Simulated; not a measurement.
# Ni4Ga2Hf2, a composed functional: a self-consistent calculation at fixed positions

Program: an electronic-structure code (development build), plane waves with its own PAW datasets. The cell is a crystal's, with a point defect. It was generated, and needn't be a real material.

## Input

Lengths are in Å, energies in eV and positions fractional. Keys for the starting density, mixing and convergence are left out.

```yaml
crystal:
  lattice:
    - [-2.911568, 5.792533, 2.992839]
    - [2.911755, 0.025148, 2.94273]
    - [2.909368, 2.881399, 0.027535]
  atoms:
    - { symbol: Ni, position: [0.971303, 0.002892, 0.979116] }
    - { symbol: Ga, position: [0.470963, 0.485763, 0.055597] }
    - { symbol: Ni, position: [0.120733, 0.436217, 0.207243] }
    - { symbol: Ni, position: [0.649775, 0.903073, 0.165505] }
    - { symbol: Ga, position: [0.404936, 0.12289, 0.699525] }
    - { symbol: Ni, position: [0.853119, 0.633526, 0.769173] }
    - { symbol: Hf, position: [0.268411, 0.691428, 0.53234] }
    - { symbol: Hf, position: [0.758168, 0.264507, 0.480296] }
kpoints:
  mp_grid: { grid: [3, 5, 5], shift: [0.0, 0.0, 0.0] }
magnetization:
  spin_polarized: false
scf:
  occupations: { method: tetrahedron }
  lower_state_search: "off"
hamiltonian:
  pseudopotentials: { kind: paw }
  xc: { exchange: r2scan, correlation: pbesol }
basis:
  ecutwfc: 500
```

## Result

- Free energy: -62477.9720 eV per cell, -7809.7465 eV per atom (its zero depends on the PAW datasets)
- Valence electrons: 150
- k-points at the start of the run: 38
- Spin: not polarised

Electrons near each atom are the smooth valence density's integral over a sphere (radii in Å: Ni 1.38, Ga 1.40, Hf 1.40). The spheres may overlap, only waves up to 11 Å⁻¹ are summed, and the values aren't ionic charges.

| Atom | Electrons |
|---|---|
| Ni 1 | 18.03 |
| Ga 2 | 12.93 |
| Ni 3 | 18.21 |
| Ni 4 | 18.46 |
| Ga 5 | 13.11 |
| Ni 6 | 18.22 |
| Hf 7 | 24.53 |
| Hf 8 | 24.70 |

Long-wave Fourier components of the smooth valence density, as the integral over the cell of the density times exp(-iG·r), in electrons:

| h k l | d, Å | Re | Im |
|---|---|---|---|
| 1 0 0 | 6.763 | 6.15 | 9.86 |
| 0 1 0 | 3.521 | -8.08 | 4.30 |
| 0 1 1 | 3.516 | 4.13 | 10.3 |
| 1 0 1 | 3.468 | 7.84 | 9.83 |
| 1 1 1 | 3.382 | -14.8 | 7.34 |
| 2 0 0 | 3.382 | -18.4 | 9.61 |
| 1 -1 0 | 3.343 | -16.7 | 15.7 |
| 0 0 1 | 3.339 | -3.62 | -2.75 |
| 1 1 0 | 2.941 | 7.89 | 16.1 |
| 1 -1 -1 | 2.910 | 9.26 | 3.58 |
| 2 0 1 | 2.882 | 5.07 | -9.10 |
| 2 1 1 | 2.695 | 8.14 | 2.15 |
| 1 0 -1 | 2.674 | 8.31 | 3.59 |
| 2 -1 0 | 2.654 | 15.0 | 6.06 |

This state isn't known to be the ground state. Spin polarisation was switched off, and a magnetic state may lie much lower.
